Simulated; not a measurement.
# Cl10In2Br, r2SCAN: a self-consistent calculation at fixed positions

Program: an electronic-structure code (development build), plane waves with its own PAW datasets. The cell is a crystal's, with a point defect. It was generated, and needn't be a real material.

## Input

Lengths are in Å, energies in eV and positions fractional. Keys for the starting density, mixing and convergence are left out.

```yaml
crystal:
  lattice:
    - [3.836397, 6.797014, -0.029688]
    - [-3.617651, 6.670721, 0.018739]
    - [-0.051789, -0.00676, 8.095289]
  atoms:
    - { symbol: Cl, position: [0.342731, 0.326431, 0.558615] }
    - { symbol: Cl, position: [0.670044, 0.672459, 0.040339] }
    - { symbol: Cl, position: [0.330817, 0.339775, 0.951511] }
    - { symbol: Cl, position: [0.676423, 0.660177, 0.46147] }
    - { symbol: In, position: [0.339814, 0.341052, 0.241028] }
    - { symbol: In, position: [0.671347, 0.660688, 0.741359] }
    - { symbol: Cl, position: [0.166384, 0.151036, 0.251628] }
    - { symbol: Cl, position: [0.831118, 0.309965, 0.748931] }
    - { symbol: Cl, position: [0.686462, 0.168565, 0.246567] }
    - { symbol: Cl, position: [0.857259, 0.845403, 0.74751] }
    - { symbol: Cl, position: [0.160348, 0.682828, 0.238667] }
    - { symbol: Cl, position: [0.324923, 0.839701, 0.747378] }
    - { symbol: Br, position: [0.065593, 0.06609, 0.955534] }
kpoints:
  mp_grid: { grid: [3, 3, 3], shift: [0.5, 0.0, 0.0] }
magnetization:
  spin_polarized: false
scf:
  occupations: { method: fermi_dirac, width: 0.1186 }
  lower_state_search: "off"
hamiltonian:
  pseudopotentials: { kind: paw }
  xc: r2scan
basis:
  ecutwfc: 500
```

## Result

- Free energy: -24857.1808 eV per cell, -1912.0908 eV per atom (its zero depends on the PAW datasets)
- Energy extrapolated to zero smearing: -24856.8906 eV per cell
- Valence electrons: 103
- k-points at the start of the run: 14
- Spin: not polarised

Electrons near each atom are the smooth valence density's integral over a sphere (radii in Å: Cl 1.28, In 1.40, Br 1.40). The spheres may overlap, only waves up to 11 Å⁻¹ are summed, and the values aren't ionic charges.

| Atom | Electrons |
|---|---|
| Cl 1 | 6.06 |
| Cl 2 | 6.16 |
| Cl 3 | 6.17 |
| Cl 4 | 6.18 |
| In 5 | 11.74 |
| In 6 | 11.76 |
| Cl 7 | 6.10 |
| Cl 8 | 6.21 |
| Cl 9 | 6.19 |
| Cl 10 | 6.11 |
| Cl 11 | 6.26 |
| Cl 12 | 6.19 |
| Br 13 | 5.73 |

Long-wave Fourier components of the smooth valence density, as its integral over the cell times exp(-iG·r), in electrons:

| h k l | d, Å | Re | Im |
|---|---|---|---|
| 0 0 1 | 8.095 | 6.21 | 2.61 |
| 1 1 0 | 6.731 | -9.17 | -2.80 |
| 1 0 0 | 6.612 | -10.2 | -1.56 |
| 0 1 0 | 6.429 | -10.6 | -2.26 |
| 1 1 -1 | 5.179 | -18.1 | -1.92 |
| 1 1 1 | 5.172 | 24.5 | -1.53 |
| 1 0 -1 | 5.152 | 24.5 | -4.75 |
| 1 0 1 | 5.091 | -15.7 | -2.10 |
| 0 1 1 | 5.060 | -15.6 | -1.01 |
| 0 1 -1 | 5.009 | 23.2 | -3.59 |
| 0 0 2 | 4.047 | -27.0 | -1.62 |
| 2 1 0 | 3.902 | 28.6 | -3.26 |
| 1 2 0 | 3.789 | 28.1 | -5.72 |
| 1 -1 0 | 3.725 | 30.0 | -1.78 |

This state isn't known to be the ground state.
